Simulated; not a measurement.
# As6Rh2, r2SCAN +U: a self-consistent calculation at fixed positions

Program: an electronic-structure code (development build), plane waves with its own PAW datasets. The cell is a known structure type with other elements put in, at an estimated volume. It was generated, and needn't be a real material.

## Input

Lengths are in Å, energies in eV and positions fractional. Keys for the starting density, mixing and convergence are left out.

```yaml
crystal:
  lattice:
    - [2.825962, 4.892001, 0.0]
    - [2.825962, -4.892001, 0.0]
    - [1.883724, 0.0, -5.409309]
  atoms:
    - { symbol: As, position: [0.226, 0.226, 0.781] }
    - { symbol: As, position: [0.774, 0.774, 0.219] }
    - { symbol: As, position: [0.425, 0.075, 0.219] }
    - { symbol: As, position: [0.925, 0.575, 0.781] }
    - { symbol: As, position: [0.575, 0.925, 0.781] }
    - { symbol: As, position: [0.075, 0.425, 0.219] }
    - { symbol: Rh, position: [0.167, 0.833, 0.0] }
    - { symbol: Rh, position: [0.833, 0.167, 0.0] }
kpoints:
  mp_grid: { grid: [4, 4, 4], shift: [0.0, 0.0, 0.5] }
magnetization:
  spin_polarized: false
scf:
  occupations: { method: fermi_dirac, width: 0.0255 }
  lower_state_search: "off"
hamiltonian:
  pseudopotentials: { kind: paw }
  xc: r2scan
  hubbard:
    projectors: all-electron-ortho-atomic
    sites: [{ species: Rh, l: d, u_eff: 0.71 }]
basis:
  ecutwfc: 500
```

## Result

- Free energy: -42008.2059 eV per cell, -5251.0257 eV per atom (its zero depends on the PAW datasets)
- Energy extrapolated to zero smearing: -42008.2013 eV per cell
- Valence electrons: 124
- k-points at the start of the run: 20
- Spin: not polarised

Electrons near each atom are the smooth valence density's integral over a sphere (radii in Å: As 1.40, Rh 1.40). The spheres may overlap, only waves up to 11 Å⁻¹ are summed, and the values aren't ionic charges.

| Atom | Electrons |
|---|---|
| As 1 | 14.46 |
| As 2 | 14.46 |
| As 3 | 14.50 |
| As 4 | 14.50 |
| As 5 | 14.50 |
| As 6 | 14.50 |
| Rh 7 | 17.91 |
| Rh 8 | 17.91 |

Eigenvalues of the Hubbard occupation matrices (for one spin):

- Rh 7 4d: 0.74 0.75 0.90 0.90 0.90
- Rh 8 4d: 0.74 0.75 0.90 0.90 0.90

Long-wave Fourier components of the smooth valence density, as the integral over the cell of the density times exp(-iG·r), in electrons:

| h k l | d, Å | Re | Im |
|---|---|---|---|
| 0 0 1 | 5.409 | 44.1 | 0.00 |
| 1 -1 0 | 4.892 | -18.6 | 0.00 |
| 0 1 0 | 4.686 | 17.5 | 0.00 |
| 1 0 0 | 4.686 | 17.5 | 0.00 |
| 0 1 1 | 4.191 | 15.8 | 0.00 |
| 1 0 1 | 4.191 | 15.8 | 0.00 |
| 1 -1 1 | 3.628 | -13.2 | 0.00 |
| 1 -1 -1 | 3.628 | -13.2 | 0.00 |
| 0 1 -1 | 3.123 | 10.1 | 0.00 |
| 1 0 -1 | 3.123 | 10.1 | 0.00 |
| 1 1 1 | 2.784 | 15.0 | 0.00 |
| 1 -2 0 | 2.783 | -17.5 | 0.00 |
| 2 -1 0 | 2.783 | -17.5 | 0.00 |
| 0 1 2 | 2.705 | 7.83 | 0.00 |

This state isn't known to be the ground state.
